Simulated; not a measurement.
# Fe2Li2As2, PBE: a self-consistent calculation at fixed positions

Program: an electronic-structure code (development build), plane waves with its own PAW datasets. The cell is strained, with displaced atoms. It was generated, and needn't be a real material.

## Input

Lengths are in Å, energies in eV and positions fractional. Keys for the starting density, mixing and convergence are left out.

```yaml
crystal:
  lattice:
    - [3.63303, -0.04545, -0.02944]
    - [-0.04545, 3.631356, 0.002863]
    - [-0.0495, 0.004814, 6.121711]
  atoms:
    - { symbol: Fe, position: [0.001979, 0.986538, 0.002159] }
    - { symbol: Fe, position: [0.503482, 0.494002, 0.997825] }
    - { symbol: Li, position: [0.50487, 0.006748, 0.760517] }
    - { symbol: Li, position: [0.016151, 0.502149, 0.239498] }
    - { symbol: As, position: [0.508618, 0.008396, 0.250361] }
    - { symbol: As, position: [0.00278, 0.488613, 0.761991] }
kpoints:
  mp_grid: { grid: [5, 5, 3], shift: [0.5, 0.5, 0.5] }
magnetization:
  spin_polarized: false
scf:
  occupations: { method: fermi_dirac }
  lower_state_search: "off"
hamiltonian:
  pseudopotentials: { kind: paw }
  xc: pbe
basis:
  ecutwfc: 420
```

## Result

- Free energy: -19083.8931 eV per cell, -3180.6489 eV per atom (its zero depends on the PAW datasets)
- Energy extrapolated to zero smearing: -19083.8260 eV per cell
- Valence electrons: 68
- k-points at the start of the run: 38
- Spin: not polarised

Electrons near each atom are the smooth valence density's integral over a sphere (radii in Å: Fe 1.40, Li 1.40, As 1.40). The spheres may overlap, only waves up to 11 Å⁻¹ are summed, and the values aren't ionic charges.

| Atom | Electrons |
|---|---|
| Fe 1 | 16.42 |
| Fe 2 | 16.43 |
| Li 3 | 3.51 |
| Li 4 | 3.52 |
| As 5 | 14.40 |
| As 6 | 14.50 |

Long-wave Fourier components of the smooth valence density, as its integral over the cell times exp(-iG·r), in electrons:

| h k l | d, Å | Re | Im |
|---|---|---|---|
| 0 0 1 | 6.121 | 30.7 | -0.04 |
| 1 0 0 | 3.632 | 0.01 | 0.39 |
| 0 1 0 | 3.631 | -0.03 | -0.87 |
| 1 0 -1 | 3.146 | 0.33 | -16.4 |
| 0 1 1 | 3.124 | -0.51 | -16.6 |
| 0 1 -1 | 3.121 | -1.16 | 17.5 |
| 1 0 1 | 3.102 | 1.27 | 16.5 |
| 0 0 2 | 3.061 | -0.80 | 1.58 |
| 1 -1 0 | 2.600 | -0.67 | -0.69 |
| 1 1 0 | 2.536 | -0.56 | 1.70 |
| 1 -1 -1 | 2.404 | 19.4 | -1.53 |
| 1 -1 1 | 2.383 | 18.1 | -1.42 |
| 1 0 -2 | 2.359 | 0.11 | -0.26 |
| 1 1 -1 | 2.352 | 17.1 | 0.87 |

This state isn't known to be the ground state.
